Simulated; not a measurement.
# S8Pd4, r2SCAN: a self-consistent calculation at fixed positions

Program: an electronic-structure code (development build), plane waves with its own PAW datasets. The cell matches entry 2310589 of the Crystallography Open Database, at 0.964 times its volume per atom.

## Input

Lengths are in Å, energies in eV and positions fractional. Keys for the starting density, mixing and convergence are left out.

```yaml
crystal:
  lattice:
    - [5.39317523, 0.0, 0.0]
    - [0.0, 5.47318388, 0.0]
    - [0.0, 0.0, 7.43882833]
  atoms:
    - { symbol: S, position: [0.107, 0.112, 0.425] }
    - { symbol: S, position: [0.393, 0.888, 0.925] }
    - { symbol: S, position: [0.607, 0.388, 0.575] }
    - { symbol: S, position: [0.893, 0.612, 0.075] }
    - { symbol: S, position: [0.893, 0.888, 0.575] }
    - { symbol: S, position: [0.607, 0.112, 0.075] }
    - { symbol: S, position: [0.393, 0.612, 0.425] }
    - { symbol: S, position: [0.107, 0.388, 0.925] }
    - { symbol: Pd, position: [0.0, 0.0, 0.0] }
    - { symbol: Pd, position: [0.5, 0.0, 0.5] }
    - { symbol: Pd, position: [0.5, 0.5, 0.0] }
    - { symbol: Pd, position: [0.0, 0.5, 0.5] }
kpoints:
  mp_grid: { grid: [4, 4, 3], shift: [0.5, 0.5, 0.0] }
magnetization:
  spin_polarized: false
scf:
  occupations: { method: gaussian, width: 0.063 }
  lower_state_search: "off"
hamiltonian:
  pseudopotentials: { kind: paw }
  xc: r2scan
basis:
  ecutwfc: 500
```

## Result

- Free energy: -35193.1057 eV per cell, -2932.7588 eV per atom (its zero depends on the PAW datasets)
- Energy extrapolated to zero smearing: -35193.1057 eV per cell
- Valence electrons: 120
- k-points at the start of the run: 8
- Spin: not polarised

Electrons near each atom are the smooth valence density's integral over a sphere (radii in Å: S 1.32, Pd 1.40). The spheres may overlap, only waves up to 11 Å⁻¹ are summed, and the values aren't ionic charges.

| Atom | Electrons |
|---|---|
| S 1 | 5.69 |
| S 2 | 5.69 |
| S 3 | 5.69 |
| S 4 | 5.69 |
| S 5 | 5.69 |
| S 6 | 5.69 |
| S 7 | 5.69 |
| S 8 | 5.69 |
| Pd 9 | 17.72 |
| Pd 10 | 17.72 |
| Pd 11 | 17.72 |
| Pd 12 | 17.72 |

Long-wave Fourier components of the smooth valence density, as its integral over the cell times exp(-iG·r), in electrons:

| h k l | d, Å | Re | Im |
|---|---|---|---|
| 0 0 2 | 3.719 | 69.2 | 0.00 |
| 1 1 1 | 3.413 | 37.9 | 0.00 |
| 1 1 -1 | 3.413 | 37.9 | 0.00 |
| 1 -1 1 | 3.413 | 37.9 | 0.00 |
| 1 -1 -1 | 3.413 | 37.9 | 0.00 |
| 1 0 2 | 3.062 | 10.3 | 0.00 |
| 1 0 -2 | 3.062 | -10.3 | 0.00 |
| 0 2 0 | 2.737 | 46.2 | 0.00 |
| 2 0 0 | 2.697 | 46.6 | 0.00 |
| 1 1 2 | 2.672 | 6.71 | 0.00 |
| 1 1 -2 | 2.672 | -6.71 | 0.00 |
| 1 -1 2 | 2.672 | -6.71 | 0.00 |
| 1 -1 -2 | 2.672 | 6.71 | 0.00 |
| 0 2 1 | 2.568 | -6.90 | 0.00 |

This state isn't known to be the ground state.
